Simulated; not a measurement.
# YInPd2, a composed functional: a self-consistent calculation at fixed positions

Program: an electronic-structure code (development build), plane waves with its own PAW datasets. The cell is a known structure type with other elements put in, at an estimated volume. It was generated, and needn't be a real material.

## Input

Lengths are in Å, energies in eV and positions fractional. Keys for the starting density, mixing and convergence are left out.

```yaml
crystal:
  lattice:
    - [0.0, 3.35882199, 3.35882199]
    - [3.35882199, 0.0, 3.35882199]
    - [3.35882199, 3.35882199, 0.0]
  atoms:
    - { symbol: "Y", position: [0.5, 0.5, 0.5] }
    - { symbol: In, position: [0.0, 0.0, 0.0] }
    - { symbol: Pd, position: [0.25, 0.25, 0.25] }
    - { symbol: Pd, position: [0.75, 0.75, 0.75] }
kpoints:
  mp_grid: { grid: [5, 5, 5], shift: [0.0, 0.0, 0.0] }
magnetization:
  spin_polarized: false
scf:
  occupations: { method: methfessel_paxton, width: 0.1286 }
  lower_state_search: "off"
hamiltonian:
  pseudopotentials: { kind: paw }
  xc: { exchange: { b88: 0.59, rpbe: 0.41 }, correlation: lyp }
basis:
  ecutwfc: 420
```

## Result

- Free energy: -23437.5688 eV per cell, -5859.3922 eV per atom (its zero depends on the PAW datasets)
- Energy extrapolated to zero smearing: -23437.5679 eV per cell
- Valence electrons: 60
- k-points at the start of the run: 10
- Spin: not polarised

Electrons near each atom are the smooth valence density's integral over a sphere (radii in Å: Y 1.40, In 1.40, Pd 1.40). The spheres may overlap, only waves up to 11 Å⁻¹ are summed, and the values aren't ionic charges.

| Atom | Electrons |
|---|---|
| Y 1 | 8.99 |
| In 2 | 11.59 |
| Pd 3 | 17.37 |
| Pd 4 | 17.37 |

Long-wave Fourier components of the smooth valence density, as its integral over the cell times exp(-iG·r), in electrons:

| h k l | d, Å | Re | Im |
|---|---|---|---|
| 0 0 1 | 3.878 | 2.41 | 0.00 |
| 0 1 0 | 3.878 | 2.41 | 0.00 |
| 1 0 0 | 3.878 | 2.41 | 0.00 |
| 1 1 1 | 3.878 | 2.41 | 0.00 |
| 0 1 1 | 3.359 | -11.2 | 0.00 |
| 1 0 1 | 3.359 | -11.2 | 0.00 |
| 1 1 0 | 3.359 | -11.2 | 0.00 |
| 1 2 1 | 2.375 | 28.4 | 0.00 |
| 2 1 1 | 2.375 | 28.4 | 0.00 |
| 0 1 -1 | 2.375 | 28.4 | 0.00 |
| 1 0 -1 | 2.375 | 28.4 | 0.00 |
| 1 1 2 | 2.375 | 28.4 | 0.00 |
| 1 -1 0 | 2.375 | 28.4 | 0.00 |
| 0 1 2 | 2.025 | 1.90 | 0.00 |

This state isn't known to be the ground state.
